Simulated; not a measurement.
# F6FeNb, r2SCAN +U: a self-consistent calculation at fixed positions

Program: an electronic-structure code (development build), plane waves with its own PAW datasets. The cell is strained, with displaced atoms. It was generated, and needn't be a real material.

## Input

Lengths are in Å, energies in eV and positions fractional. Keys for the starting density, mixing and convergence are left out.

```yaml
crystal:
  lattice:
    - [5.583304, 0.073969, 0.008223]
    - [-2.727593, 4.730054, 0.071261]
    - [-2.763183, 1.627348, 4.762718]
  atoms:
    - { symbol: F, position: [0.344856, 0.255229, 0.243615] }
    - { symbol: F, position: [0.756193, 0.845694, 0.269146] }
    - { symbol: F, position: [0.164316, 0.666532, 0.242341] }
    - { symbol: F, position: [0.672208, 0.729585, 0.743625] }
    - { symbol: F, position: [0.266059, 0.173493, 0.755676] }
    - { symbol: F, position: [0.839539, 0.343194, 0.725449] }
    - { symbol: Fe, position: [0.017424, 0.990458, 0.009345] }
    - { symbol: Nb, position: [0.510658, 0.505419, 0.487218] }
kpoints:
  mp_grid: { grid: [4, 4, 4], shift: [0.5, 0.5, 0.5] }
magnetization:
  spin_polarized: true
scf:
  occupations: { method: fermi_dirac }
hamiltonian:
  pseudopotentials: { kind: paw }
  xc: r2scan
  hubbard:
    projectors: all-electron-ortho-atomic
    sites: [{ species: Nb, l: d, u_eff: 1.56 }]
basis:
  ecutwfc: 500
```

## Result

- Free energy: -13912.5044 eV per cell, -1739.0630 eV per atom (its zero depends on the PAW datasets)
- Energy extrapolated to zero smearing: -13912.4939 eV per cell
- Valence electrons: 71
- k-points at the start of the run: 32
- Spin: collinear
- Total spin moment of the cell: about -3.0 μB

Electrons near each atom are the smooth valence density's integral over a sphere (radii in Å: F 0.96, Fe 1.40, Nb 1.40). The spheres may overlap, only waves up to 11 Å⁻¹ are summed, and the values aren't ionic charges. The spin moments are the program's own, from other spheres that don't overlap.

| Atom | Electrons | Spin moment, μB |
|---|---|---|
| F 1 | 6.76 | -0.03 |
| F 2 | 6.77 | -0.01 |
| F 3 | 6.78 | -0.05 |
| F 4 | 6.76 | -0.01 |
| F 5 | 6.75 | -0.03 |
| F 6 | 6.76 | -0.01 |
| Fe 7 | 15.29 | -3.39 |
| Nb 8 | 11.50 | 0.49 |

Eigenvalues of the Hubbard occupation matrices (spin up; spin down):

- Nb 8 4d: 0.18 0.21 0.24 0.26 0.95; 0.13 0.16 0.16 0.24 0.25

Long-wave Fourier components of the smooth valence density, as its integral over the cell times exp(-iG·r), in electrons:

| h k l | d, Å | Re | Im |
|---|---|---|---|
| 0 0 1 | 4.740 | 2.95 | -1.49 |
| 1 0 0 | 4.636 | 3.81 | -0.56 |
| 1 -1 -1 | 4.534 | 3.11 | -1.84 |
| 0 1 0 | 4.475 | 2.97 | 0.83 |
| 0 1 1 | 4.017 | 29.8 | -1.34 |
| 1 0 -1 | 3.986 | 29.1 | -4.12 |
| 1 -1 0 | 3.931 | 29.6 | -3.88 |
| 1 0 1 | 2.897 | 9.19 | -4.11 |
| 1 -1 -2 | 2.868 | 9.61 | -3.21 |
| 0 1 -1 | 2.807 | 9.56 | 1.65 |
| 1 1 0 | 2.793 | 4.03 | -0.14 |
| 2 -1 -1 | 2.791 | 4.97 | -3.74 |
| 1 -2 -1 | 2.729 | 2.14 | 0.53 |
| 0 1 2 | 2.477 | 4.17 | 0.80 |

This state isn't known to be the ground state.
